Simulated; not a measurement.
# I6Ag2Pb2, r2SCAN: a self-consistent calculation at fixed positions

Program: an electronic-structure code (development build), plane waves with its own PAW datasets. The cell is a known structure type with other elements put in, at an estimated volume. It was generated, and needn't be a real material.

## Input

Lengths are in Å, energies in eV and positions fractional. Keys for the starting density, mixing and convergence are left out.

```yaml
crystal:
  lattice:
    - [4.57493, 0.0, 0.0]
    - [2.287465, -7.361928, 0.0]
    - [0.0, 0.0, -11.728637]
  atoms:
    - { symbol: I, position: [0.9224, 0.1552, 0.75], spin: 0.1 }
    - { symbol: I, position: [0.0776, 0.8448, 0.25], spin: 0.1 }
    - { symbol: Ag, position: [0.2489, 0.5022, 0.75], spin: 0.1 }
    - { symbol: Ag, position: [0.7511, 0.4978, 0.25], spin: 0.1 }
    - { symbol: I, position: [0.6436, 0.7128, 0.9435], spin: 0.1 }
    - { symbol: I, position: [0.3564, 0.2872, 0.4435], spin: 0.1 }
    - { symbol: I, position: [0.3564, 0.2872, 0.0565], spin: 0.1 }
    - { symbol: I, position: [0.6436, 0.7128, 0.5565], spin: 0.1 }
    - { symbol: Pb, position: [0.0, 0.0, 0.0], spin: 0.1 }
    - { symbol: Pb, position: [0.0, 0.0, 0.5], spin: 0.1 }
kpoints:
  mp_grid: { grid: [4, 3, 2], shift: [0.0, 0.0, 0.0] }
magnetization:
  spin_polarized: true
scf:
  occupations: { method: fermi_dirac, width: 0.0237 }
hamiltonian:
  pseudopotentials: { kind: paw }
  xc: r2scan
basis:
  ecutwfc: 500
total_charge: 1.0
```

## Result

- Free energy: -84226.7024 eV per cell, -8422.6702 eV per atom (its zero depends on the PAW datasets)
- Energy extrapolated to zero smearing: -84226.6959 eV per cell
- Valence electrons: 167
- k-points at the start of the run: 14
- Spin: collinear, with every site's spin moment under 0.01 μB

Electrons near each atom are the smooth valence density's integral over a sphere (radii in Å: I 1.40, Ag 1.40, Pb 1.40). The spheres may overlap, only waves up to 11 Å⁻¹ are summed, and the values aren't ionic charges.

| Atom | Electrons |
|---|---|
| I 1 | 15.03 |
| I 2 | 15.03 |
| Ag 3 | 17.65 |
| Ag 4 | 17.65 |
| I 5 | 15.02 |
| I 6 | 15.02 |
| I 7 | 15.02 |
| I 8 | 15.02 |
| Pb 9 | 11.77 |
| Pb 10 | 11.77 |

Long-wave Fourier components of the smooth valence density, as its integral over the cell times exp(-iG·r), in electrons:

| h k l | d, Å | Re | Im |
|---|---|---|---|
| 0 1 0 | 7.362 | -7.58 | 0.00 |
| 0 1 1 | 6.235 | 4.04 | 0.00 |
| 0 1 -1 | 6.235 | -4.04 | 0.00 |
| 0 0 2 | 5.864 | 4.15 | 0.00 |
| 0 1 2 | 4.587 | 27.3 | 0.00 |
| 0 1 -2 | 4.587 | 27.3 | 0.00 |
| 1 0 0 | 4.369 | 10.6 | 0.00 |
| 1 1 0 | 4.369 | 10.6 | 0.00 |
| 1 0 1 | 4.094 | 4.46 | 0.00 |
| 1 0 -1 | 4.094 | -4.46 | 0.00 |
| 1 1 1 | 4.094 | -4.46 | 0.00 |
| 1 1 -1 | 4.094 | 4.46 | 0.00 |
| 0 2 0 | 3.681 | -4.58 | 0.00 |
| 0 2 1 | 3.512 | 29.0 | 0.00 |

This state isn't known to be the ground state.
